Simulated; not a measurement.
# Si4Pt4, PBE: a self-consistent calculation at fixed positions

Program: an electronic-structure code (development build), plane waves with its own PAW datasets. The cell matches entry 2106969 of the Crystallography Open Database, at 1.027 times its volume per atom.

## Input

Lengths are in Å, energies in eV and positions fractional. Keys for the starting density, mixing and convergence are left out.

```yaml
crystal:
  lattice:
    - [5.969283, 0.0, 0.0]
    - [0.0, 5.627229, 0.0]
    - [0.0, 0.0, 3.619306]
  atoms:
    - { symbol: Si, position: [0.583, 0.177, 0.25] }
    - { symbol: Si, position: [0.417, 0.823, 0.75] }
    - { symbol: Si, position: [0.083, 0.323, 0.75] }
    - { symbol: Si, position: [0.917, 0.677, 0.25] }
    - { symbol: Pt, position: [0.1922, 0.9956, 0.25] }
    - { symbol: Pt, position: [0.8078, 0.0044, 0.75] }
    - { symbol: Pt, position: [0.6922, 0.5044, 0.75] }
    - { symbol: Pt, position: [0.3078, 0.4956, 0.25] }
kpoints:
  mp_grid: { grid: [3, 3, 5], shift: [0.5, 0.0, 0.5] }
magnetization:
  spin_polarized: false
scf:
  occupations: { method: fermi_dirac }
  lower_state_search: "off"
hamiltonian:
  pseudopotentials: { kind: paw }
  xc: pbe
basis:
  ecutwfc: 420
```

## Result

- Free energy: -52640.6359 eV per cell, -6580.0795 eV per atom (its zero depends on the PAW datasets)
- Energy extrapolated to zero smearing: -52640.6048 eV per cell
- Valence electrons: 88
- k-points at the start of the run: 12
- Spin: not polarised

Electrons near each atom are the smooth valence density's integral over a sphere (radii in Å: Si 1.40, Pt 1.40). The spheres may overlap, only waves up to 11 Å⁻¹ are summed, and the values aren't ionic charges.

| Atom | Electrons |
|---|---|
| Si 1 | 3.68 |
| Si 2 | 3.68 |
| Si 3 | 3.68 |
| Si 4 | 3.68 |
| Pt 5 | 17.26 |
| Pt 6 | 17.26 |
| Pt 7 | 17.26 |
| Pt 8 | 17.26 |

Long-wave Fourier components of the smooth valence density, as its integral over the cell times exp(-iG·r), in electrons:

| h k l | d, Å | Re | Im |
|---|---|---|---|
| 1 1 0 | 4.095 | 16.2 | 0.00 |
| 1 -1 0 | 4.095 | 16.2 | 0.00 |
| 1 0 1 | 3.095 | -39.4 | 0.00 |
| 1 0 -1 | 3.095 | 39.4 | 0.00 |
| 2 0 0 | 2.985 | -30.3 | 0.00 |
| 0 2 0 | 2.814 | 38.6 | 0.00 |
| 1 1 1 | 2.712 | 2.66 | 0.00 |
| 1 1 -1 | 2.712 | -2.66 | 0.00 |
| 1 -1 1 | 2.712 | -2.66 | 0.00 |
| 1 -1 -1 | 2.712 | 2.66 | 0.00 |
| 2 1 0 | 2.637 | -1.25 | 0.00 |
| 2 -1 0 | 2.637 | 1.25 | 0.00 |
| 1 2 0 | 2.545 | 2.91 | 0.00 |
| 1 -2 0 | 2.545 | -2.91 | 0.00 |

This state isn't known to be the ground state.
